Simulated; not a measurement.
# Eu2Se2, a composed functional +U: a self-consistent calculation at fixed positions

Program: an electronic-structure code (development build), plane waves with its own PAW datasets. The cell is strained, with displaced atoms. It was generated, and needn't be a real material.

## Input

Lengths are in Å, energies in eV and positions fractional. Keys for the starting density, mixing and convergence are left out.

```yaml
crystal:
  lattice:
    - [-3.182787, 0.098101, 3.186829]
    - [3.091361, 0.052664, 3.095404]
    - [-0.045437, 6.576268, 0.150765]
  atoms:
    - { symbol: Eu, position: [0.012463, 0.025571, 0.961004], spin: 7.0 }
    - { symbol: Eu, position: [0.473785, 0.546371, 0.48216], spin: 7.0 }
    - { symbol: Se, position: [0.011149, 0.965229, 0.50237] }
    - { symbol: Se, position: [0.556887, 0.607145, 0.016161] }
kpoints:
  mp_grid: { grid: [4, 4, 3], shift: [0.5, 0.0, 0.0] }
magnetization:
  spin_polarized: true
scf:
  occupations: { method: cold, width: 0.0788 }
hamiltonian:
  pseudopotentials: { kind: paw }
  xc: { exchange: r2scan, correlation: pbe }
  hubbard:
    projectors: all-electron-ortho-atomic
    sites: [{ species: Eu, l: f, u_eff: 2.47 }]
basis:
  ecutwfc: 500
```

## Result

- Free energy: -28521.0806 eV per cell, -7130.2702 eV per atom (its zero depends on the PAW datasets)
- Energy extrapolated to zero smearing: -28521.0806 eV per cell
- Valence electrons: 66
- k-points at the start of the run: 24
- Spin: collinear
- Total spin moment of the cell: about 14.0 μB

Electrons near each atom are the smooth valence density's integral over a sphere (radii in Å: Eu 1.40, Se 1.40). The spheres may overlap, only waves up to 11 Å⁻¹ are summed, and the values aren't ionic charges. The spin moments are the program's own, from other spheres that don't overlap.

| Atom | Electrons | Spin moment, μB |
|---|---|---|
| Eu 1 | 14.83 | 6.86 |
| Eu 2 | 14.82 | 6.86 |
| Se 3 | 15.15 | -0.07 |
| Se 4 | 15.14 | -0.07 |

Long-wave Fourier components of the smooth valence density, as its integral over the cell times exp(-iG·r), in electrons:

| h k l | d, Å | Re | Im |
|---|---|---|---|
| 0 0 1 | 6.570 | -0.41 | 0.63 |
| 1 0 0 | 4.501 | 0.96 | 0.70 |
| 0 1 0 | 4.374 | 2.98 | 12.9 |
| 1 0 1 | 3.790 | -1.18 | 11.8 |
| 0 1 1 | 3.681 | 1.63 | 5.10 |
| 1 0 -1 | 3.641 | -2.15 | 0.79 |
| 0 1 -1 | 3.602 | -1.48 | -5.10 |
| 0 0 2 | 3.285 | 42.7 | 4.60 |
| 1 1 0 | 3.138 | 36.9 | -11.7 |
| 1 -1 0 | 3.136 | 40.8 | 5.58 |
| 1 1 1 | 2.884 | -6.06 | -10.9 |
| 1 -1 1 | 2.845 | 1.23 | 3.42 |
| 1 -1 -1 | 2.816 | -0.06 | 2.45 |
| 1 1 -1 | 2.781 | -4.89 | -12.1 |

This state isn't known to be the ground state.
